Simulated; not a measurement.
# SmNi2Sn2, PBE +U with spin-orbit coupling: a self-consistent calculation at fixed positions

Program: an electronic-structure code (development build), plane waves with its own PAW datasets. The cell matches entry 1539398 of the Crystallography Open Database, at 1.044 times its volume per atom.

## Input

Lengths are in Å, energies in eV and positions fractional. Keys for the starting density, mixing and convergence are left out.

```yaml
crystal:
  lattice:
    - [0.0, 4.455132, 0.0]
    - [4.455132, 0.0, 0.0]
    - [2.227566, 2.227566, -5.118684]
  atoms:
    - { symbol: Sm, position: [0.0, 0.0, 0.0] }
    - { symbol: Ni, position: [0.75, 0.25, 0.5] }
    - { symbol: Ni, position: [0.25, 0.75, 0.5] }
    - { symbol: Sn, position: [0.375, 0.375, 0.25] }
    - { symbol: Sn, position: [0.625, 0.625, 0.75] }
kpoints:
  mp_grid: { grid: [5, 5, 4], shift: [0.5, 0.5, 0.0] }
magnetization:
  noncollinear: true
  spin_orbit: true
scf:
  occupations: { method: fermi_dirac }
hamiltonian:
  pseudopotentials: { kind: paw_fr }
  xc: pbe
  hubbard:
    projectors: all-electron-ortho-atomic
    sites: [{ species: Sm, l: f, u_eff: 1.99 }]
basis:
  ecutwfc: 420
```

## Result

- Free energy: -31983.3879 eV per cell, -6396.6776 eV per atom (its zero depends on the PAW datasets)
- Energy extrapolated to zero smearing: -31983.2695 eV per cell
- Valence electrons: 80
- k-points at the start of the run: 33
- Spin: spinor wavefunctions, with every site's spin moment under 0.01 μB

Electrons near each atom are the smooth valence density's integral over a sphere (radii in Å: Sm 1.40, Ni 1.38, Sn 1.40). The spheres may overlap, only waves up to 11 Å⁻¹ are summed, and the values aren't ionic charges.

| Atom | Electrons |
|---|---|
| Sm 1 | 13.64 |
| Ni 2 | 17.60 |
| Ni 3 | 17.60 |
| Sn 4 | 12.55 |
| Sn 5 | 12.55 |

Eigenvalues of the Hubbard occupation matrices (spin and orbital together):

- Sm 1 4f: 0.01 0.01 0.01 0.01 0.01 0.01 0.01 0.01 0.85 0.85 0.96 0.96 0.96 0.96

Long-wave Fourier components of the smooth valence density, as its integral over the cell times exp(-iG·r), in electrons:

| h k l | d, Å | Re | Im |
|---|---|---|---|
| 0 0 1 | 5.119 | -20.0 | 0.00 |
| 0 1 0 | 4.085 | -3.32 | 0.00 |
| 0 1 1 | 4.085 | -3.32 | 0.00 |
| 1 0 0 | 4.085 | -3.32 | 0.00 |
| 1 0 1 | 4.085 | -3.32 | 0.00 |
| 1 1 1 | 3.150 | -1.86 | 0.00 |
| 1 -1 0 | 3.150 | -1.86 | 0.00 |
| 0 1 2 | 2.709 | 18.3 | 0.00 |
| 0 1 -1 | 2.709 | 18.3 | 0.00 |
| 1 0 2 | 2.709 | 18.3 | 0.00 |
| 1 0 -1 | 2.709 | 18.3 | 0.00 |
| 1 1 0 | 2.683 | 33.4 | 0.00 |
| 1 1 2 | 2.683 | 33.4 | 0.00 |
| 1 -1 1 | 2.683 | 33.4 | 0.00 |

A later search on this cell and these settings reached a state 781 meV per atom lower, so the state above isn't the ground state. An open f shell has many self-consistent states, and a run often ends in a higher one.
